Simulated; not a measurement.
# Tb2Rh4, PBE: a self-consistent calculation at fixed positions

Program: an electronic-structure code (development build), plane waves with its own PAW datasets. The cell is a known structure type with other elements put in, at an estimated volume. It was generated, and needn't be a real material.

## Input

Lengths are in Å, energies in eV and positions fractional. Keys for the starting density, mixing and convergence are left out.

```yaml
crystal:
  lattice:
    - [0.0, 4.079303, 0.0]
    - [4.079303, 0.0, 0.0]
    - [2.039651, 2.039651, -6.46869]
  atoms:
    - { symbol: Tb, position: [0.0, 0.0, 0.0] }
    - { symbol: Tb, position: [0.75, 0.25, 0.5] }
    - { symbol: Rh, position: [0.414, 0.414, 0.172] }
    - { symbol: Rh, position: [0.164, 0.664, 0.672] }
    - { symbol: Rh, position: [0.336, 0.836, 0.328] }
    - { symbol: Rh, position: [0.586, 0.586, 0.828] }
kpoints:
  mp_grid: { grid: [5, 5, 3], shift: [0.0, 0.0, 0.0] }
magnetization:
  spin_polarized: false
scf:
  occupations: { method: fermi_dirac, width: 0.0461 }
  lower_state_search: "off"
hamiltonian:
  pseudopotentials: { kind: paw }
  xc: pbe
basis:
  ecutwfc: 420
```

## Result

- Free energy: -45488.4783 eV per cell, -7581.4130 eV per atom (its zero depends on the PAW datasets)
- Energy extrapolated to zero smearing: -45488.2080 eV per cell
- Valence electrons: 106
- k-points at the start of the run: 24
- Spin: not polarised

Electrons near each atom are the smooth valence density's integral over a sphere (radii in Å: Tb 1.40, Rh 1.40). The spheres may overlap, only waves up to 11 Å⁻¹ are summed, and the values aren't ionic charges.

| Atom | Electrons |
|---|---|
| Tb 1 | 16.97 |
| Tb 2 | 16.97 |
| Rh 3 | 16.95 |
| Rh 4 | 16.95 |
| Rh 5 | 16.95 |
| Rh 6 | 16.95 |

Long-wave Fourier components of the smooth valence density, as its integral over the cell times exp(-iG·r), in electrons:

| h k l | d, Å | Re | Im |
|---|---|---|---|
| 0 1 0 | 3.890 | -8.09 | 8.09 |
| 0 1 1 | 3.890 | -8.09 | -8.09 |
| 1 0 0 | 3.890 | -8.09 | -8.09 |
| 1 0 1 | 3.890 | -8.09 | 8.09 |
| 0 0 2 | 3.234 | -0.72 | 0.00 |
| 0 1 2 | 2.963 | 12.6 | -12.6 |
| 0 1 -1 | 2.963 | 12.6 | 12.6 |
| 1 0 -1 | 2.963 | 12.6 | -12.6 |
| 1 0 2 | 2.963 | 12.6 | 12.6 |
| 1 -1 1 | 2.634 | 38.7 | 0.00 |
| 1 -1 -1 | 2.634 | 38.7 | 0.00 |
| 1 1 0 | 2.634 | 38.7 | 0.00 |
| 1 1 2 | 2.634 | 38.7 | 0.00 |
| 0 1 3 | 2.185 | 22.3 | 22.3 |

This state isn't known to be the ground state.
